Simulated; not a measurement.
# Zn4Cu2Er2, PBE: a self-consistent calculation at fixed positions

Program: an electronic-structure code (development build), plane waves with its own PAW datasets. The cell is a known structure type with other elements put in, then strained and with its atoms displaced. It was generated, and needn't be a real material.

## Input

Lengths are in Å, energies in eV and positions fractional. Keys for the starting density, mixing and convergence are left out.

```yaml
crystal:
  lattice:
    - [3.362477, 4.909647, 0.046003]
    - [3.162031, -4.776186, -0.002326]
    - [-0.027516, -0.020272, -4.059515]
  atoms:
    - { symbol: Zn, position: [0.664263, 0.854421, 0.730376] }
    - { symbol: Zn, position: [0.444456, 0.207585, 0.215118] }
    - { symbol: Zn, position: [0.860762, 0.670477, 0.271544] }
    - { symbol: Zn, position: [0.171606, 0.387124, 0.733333] }
    - { symbol: Cu, position: [0.700799, 0.332621, 0.784251] }
    - { symbol: Cu, position: [0.373045, 0.751617, 0.329808] }
    - { symbol: Er, position: [0.09159, 0.821465, 0.78759] }
    - { symbol: Er, position: [0.879961, 0.147852, 0.197729] }
kpoints:
  mp_grid: { grid: [3, 4, 5], shift: [0.5, 0.0, 0.0] }
magnetization:
  spin_polarized: false
scf:
  occupations: { method: fermi_dirac }
  lower_state_search: "off"
hamiltonian:
  pseudopotentials: { kind: paw }
  xc: pbe
basis:
  ecutwfc: 420
```

## Result

- Free energy: -50696.1410 eV per cell, -6337.0176 eV per atom (its zero depends on the PAW datasets)
- Energy extrapolated to zero smearing: -50695.6311 eV per cell
- Valence electrons: 130
- k-points at the start of the run: 31
- Spin: not polarised

Electrons near each atom are the smooth valence density's integral over a sphere (radii in Å: Zn 1.40, Cu 1.40, Er 1.40). The spheres may overlap, only waves up to 11 Å⁻¹ are summed, and the values aren't ionic charges.

| Atom | Electrons |
|---|---|
| Zn 1 | 11.61 |
| Zn 2 | 11.36 |
| Zn 3 | 11.70 |
| Zn 4 | 11.40 |
| Cu 5 | 18.77 |
| Cu 6 | 18.64 |
| Er 7 | 20.45 |
| Er 8 | 20.43 |

Long-wave Fourier components of the smooth valence density, as its integral over the cell times exp(-iG·r), in electrons:

| h k l | d, Å | Re | Im |
|---|---|---|---|
| 1 0 0 | 5.513 | 8.88 | 11.1 |
| 0 1 0 | 5.308 | 7.25 | 4.76 |
| 1 -1 0 | 4.840 | -17.5 | -0.95 |
| 0 0 1 | 4.059 | 3.81 | 2.26 |
| 1 0 -1 | 3.295 | 9.80 | -0.79 |
| 1 1 0 | 3.260 | 22.9 | 4.75 |
| 1 0 1 | 3.243 | 6.65 | 16.9 |
| 0 1 -1 | 3.233 | 4.67 | -4.91 |
| 0 1 1 | 3.216 | 3.16 | -22.9 |
| 1 -1 -1 | 3.125 | -14.2 | -9.16 |
| 1 -1 1 | 3.095 | 16.5 | -8.05 |
| 2 -1 0 | 2.940 | 11.5 | -1.33 |
| 1 -2 0 | 2.846 | -0.62 | 6.66 |
| 2 0 0 | 2.757 | -8.74 | 6.43 |

This state isn't known to be the ground state.
